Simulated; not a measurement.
# Re4H, LDA with spin-orbit coupling: a self-consistent calculation at fixed positions

Program: an electronic-structure code (development build), plane waves with its own PAW datasets. The cell is a crystal's, with a point defect. It was generated, and needn't be a real material.

## Input

Lengths are in Å, energies in eV and positions fractional. Keys for the starting density, mixing and convergence are left out.

```yaml
crystal:
  lattice:
    - [4.248544, 2.453191, -0.001062]
    - [-1.416413, 2.453592, 0.000724]
    - [-0.001442, 0.000517, 4.576809]
  atoms:
    - { symbol: Re, position: [0.170093, 0.496419, 0.231525], spin: 2, spin_axis: [-0.00032, 0.00011, 1.0] }
    - { symbol: Re, position: [0.663858, 0.001542, 0.244227], spin: 2, spin_axis: [-0.00032, 0.00011, 1.0] }
    - { symbol: Re, position: [0.316971, 0.00011, 0.751389], spin: 2, spin_axis: [-0.00032, 0.00011, 1.0] }
    - { symbol: Re, position: [0.83488, 0.483829, 0.750383], spin: 2, spin_axis: [-0.00032, 0.00011, 1.0] }
    - { symbol: H, position: [0.457095, 0.566726, 0.03502] }
kpoints:
  mp_grid: { grid: [4, 6, 4], shift: [0.0, 0.0, 0.5] }
magnetization:
  noncollinear: true
  spin_orbit: true
scf:
  occupations: { method: fermi_dirac }
hamiltonian:
  pseudopotentials: { kind: paw_fr }
  xc: lda
basis:
  ecutwfc: 420
```

## Result

- Free energy: -42548.9929 eV per cell, -8509.7986 eV per atom (its zero depends on the PAW datasets)
- Energy extrapolated to zero smearing: -42548.9468 eV per cell
- Valence electrons: 61
- k-points at the start of the run: 96
- Spin: spinor wavefunctions, with every site's spin moment under 0.01 μB

Electrons near each atom are the smooth valence density's integral over a sphere (radii in Å: Re 1.40, H 0.66). The spheres may overlap, only waves up to 11 Å⁻¹ are summed, and the values aren't ionic charges.

| Atom | Electrons |
|---|---|
| Re 1 | 13.95 |
| Re 2 | 13.84 |
| Re 3 | 13.87 |
| Re 4 | 13.76 |
| H 5 | 0.81 |

Long-wave Fourier components of the smooth valence density, as its integral over the cell times exp(-iG·r), in electrons:

| h k l | d, Å | Re | Im |
|---|---|---|---|
| 1 0 0 | 4.906 | 0.02 | -1.06 |
| 0 0 1 | 4.577 | 2.64 | -0.09 |
| 1 0 -1 | 3.347 | -0.58 | -2.30 |
| 1 0 1 | 3.346 | 0.02 | 0.52 |
| 0 1 0 | 2.833 | -0.45 | -0.80 |
| 1 1 0 | 2.454 | -11.1 | -0.64 |
| 1 -1 0 | 2.453 | -12.2 | 0.50 |
| 2 0 0 | 2.453 | -13.2 | -0.41 |
| 0 1 1 | 2.409 | -0.41 | 0.30 |
| 0 1 -1 | 2.408 | -1.38 | 0.06 |
| 0 0 2 | 2.288 | -22.2 | -1.83 |
| 1 -1 -1 | 2.163 | -18.1 | 1.12 |
| 1 1 1 | 2.163 | 18.3 | 1.39 |
| 2 0 -1 | 2.162 | 17.1 | 0.42 |

This state isn't known to be the ground state.
